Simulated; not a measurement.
# VRh, r2SCAN: a self-consistent calculation at fixed positions

Program: an electronic-structure code (development build), plane waves with its own PAW datasets. The cell is a known structure type with other elements put in, at an estimated volume. It was generated, and needn't be a real material.

## Input

Lengths are in Å, energies in eV and positions fractional. Keys for the starting density, mixing and convergence are left out.

```yaml
crystal:
  lattice:
    - [2.933064, 0.0, 0.0]
    - [0.0, 2.933064, 0.0]
    - [0.0, 0.0, 3.114388]
  atoms:
    - { symbol: V, position: [0.5, 0.5, 0.5] }
    - { symbol: Rh, position: [0.0, 0.0, 0.0] }
kpoints:
  mp_grid: { grid: [6, 6, 6], shift: [0.0, 0.0, 0.0] }
magnetization:
  spin_polarized: false
scf:
  occupations: { method: fermi_dirac }
  lower_state_search: "off"
hamiltonian:
  pseudopotentials: { kind: paw }
  xc: r2scan
basis:
  ecutwfc: 500
```

## Result

- Free energy: -9332.7773 eV per cell, -4666.3887 eV per atom (its zero depends on the PAW datasets)
- Energy extrapolated to zero smearing: -9332.7130 eV per cell
- Valence electrons: 30
- k-points at the start of the run: 40
- Spin: not polarised

Electrons near each atom are the smooth valence density's integral over a sphere (radii in Å: V 1.40, Rh 1.40). The spheres may overlap, only waves up to 11 Å⁻¹ are summed, and the values aren't ionic charges.

| Atom | Electrons |
|---|---|
| V 1 | 12.46 |
| Rh 2 | 16.59 |

Long-wave Fourier components of the smooth valence density, as its integral over the cell times exp(-iG·r), in electrons:

| h k l | d, Å | Re | Im |
|---|---|---|---|
| 0 0 1 | 3.114 | 2.50 | 0.00 |
| 0 1 0 | 2.933 | 2.34 | 0.00 |
| 1 0 0 | 2.933 | 2.34 | 0.00 |
| 0 1 1 | 2.135 | 13.4 | 0.00 |
| 0 1 -1 | 2.135 | 13.4 | 0.00 |
| 1 0 1 | 2.135 | 13.4 | 0.00 |
| 1 0 -1 | 2.135 | 13.4 | 0.00 |
| 1 1 0 | 2.074 | 12.9 | 0.00 |
| 1 -1 0 | 2.074 | 12.9 | 0.00 |
| 1 1 1 | 1.726 | 0.43 | 0.00 |
| 1 1 -1 | 1.726 | 0.43 | 0.00 |
| 1 -1 1 | 1.726 | 0.43 | 0.00 |
| 1 -1 -1 | 1.726 | 0.43 | 0.00 |
| 0 0 2 | 1.557 | 8.05 | 0.00 |

This state isn't known to be the ground state.
